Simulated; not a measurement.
# PdCoO2, PBE0: a self-consistent calculation at fixed positions

Program: an electronic-structure code (development build), plane waves with its own PAW datasets. The cell is strained, with displaced atoms. It was generated, and needn't be a real material.

## Input

Lengths are in Å, energies in eV and positions fractional. Keys for the starting density, mixing and convergence are left out.

```yaml
crystal:
  lattice:
    - [1.397828, 2.506288, 0.0036]
    - [-1.432868, 2.526518, 0.088158]
    - [-0.165462, -1.566622, 5.989938]
  atoms:
    - { symbol: Pd, position: [0.921439, 0.008867, 0.009744], spin: 1.0 }
    - { symbol: Co, position: [0.411268, 0.585244, 0.487527], spin: 3.0 }
    - { symbol: O, position: [0.180855, 0.06871, 0.337932] }
    - { symbol: O, position: [0.815768, 0.877686, 0.62281] }
kpoints:
  mp_grid: { grid: [7, 7, 3], shift: [0, 0, 0] }
magnetization:
  spin_polarized: true
scf:
  occupations: { method: fermi_dirac }
hamiltonian:
  pseudopotentials: { kind: paw }
  xc: pbe0
basis:
  ecutwfc: 420
```

## Result

- Free energy: -13230.1705 eV per cell, -3307.5426 eV per atom (its zero depends on the PAW datasets)
- Energy extrapolated to zero smearing: -13230.1678 eV per cell
- Valence electrons: 47
- k-points at the start of the run: 74
- Spin: collinear
- Total spin moment of the cell: about 0.1 μB

Electrons near each atom are the smooth valence density's integral over a sphere (radii in Å: Pd 1.40, Co 1.39, O 0.95). The spheres may overlap, only waves up to 11 Å⁻¹ are summed, and the values aren't ionic charges. The spin moments are the program's own, from other spheres that don't overlap.

| Atom | Electrons | Spin moment, μB |
|---|---|---|
| Pd 1 | 17.20 | 0.06 |
| Co 2 | 18.95 | 0.01 |
| O 3 | 5.96 | 0.01 |
| O 4 | 5.82 | -0.03 |

Long-wave Fourier components of the smooth valence density, as its integral over the cell times exp(-iG·r), in electrons:

| h k l | d, Å | Re | Im |
|---|---|---|---|
| 0 0 1 | 6.010 | -6.43 | -3.03 |
| 0 0 2 | 3.005 | 22.0 | 0.01 |
| 1 1 -1 | 2.479 | 4.03 | 5.62 |
| 0 1 0 | 2.478 | 6.33 | 6.24 |
| 1 1 0 | 2.445 | 18.4 | 4.06 |
| 1 0 0 | 2.418 | 2.07 | -1.33 |
| 1 0 -1 | 2.386 | 20.9 | 9.53 |
| 0 1 -1 | 2.348 | 17.4 | -6.14 |
| 0 1 1 | 2.238 | 11.5 | -7.59 |
| 1 1 -2 | 2.163 | 11.0 | 3.44 |
| 1 0 1 | 2.124 | 9.17 | 8.54 |
| 1 1 1 | 2.099 | -6.52 | 0.68 |
| 1 0 -2 | 2.059 | -8.69 | 2.09 |
| 0 0 3 | 2.003 | 3.31 | -1.67 |

This state isn't known to be the ground state. A hybrid can settle in a wrong state on a partly filled d or f shell, so these values are doubtful.
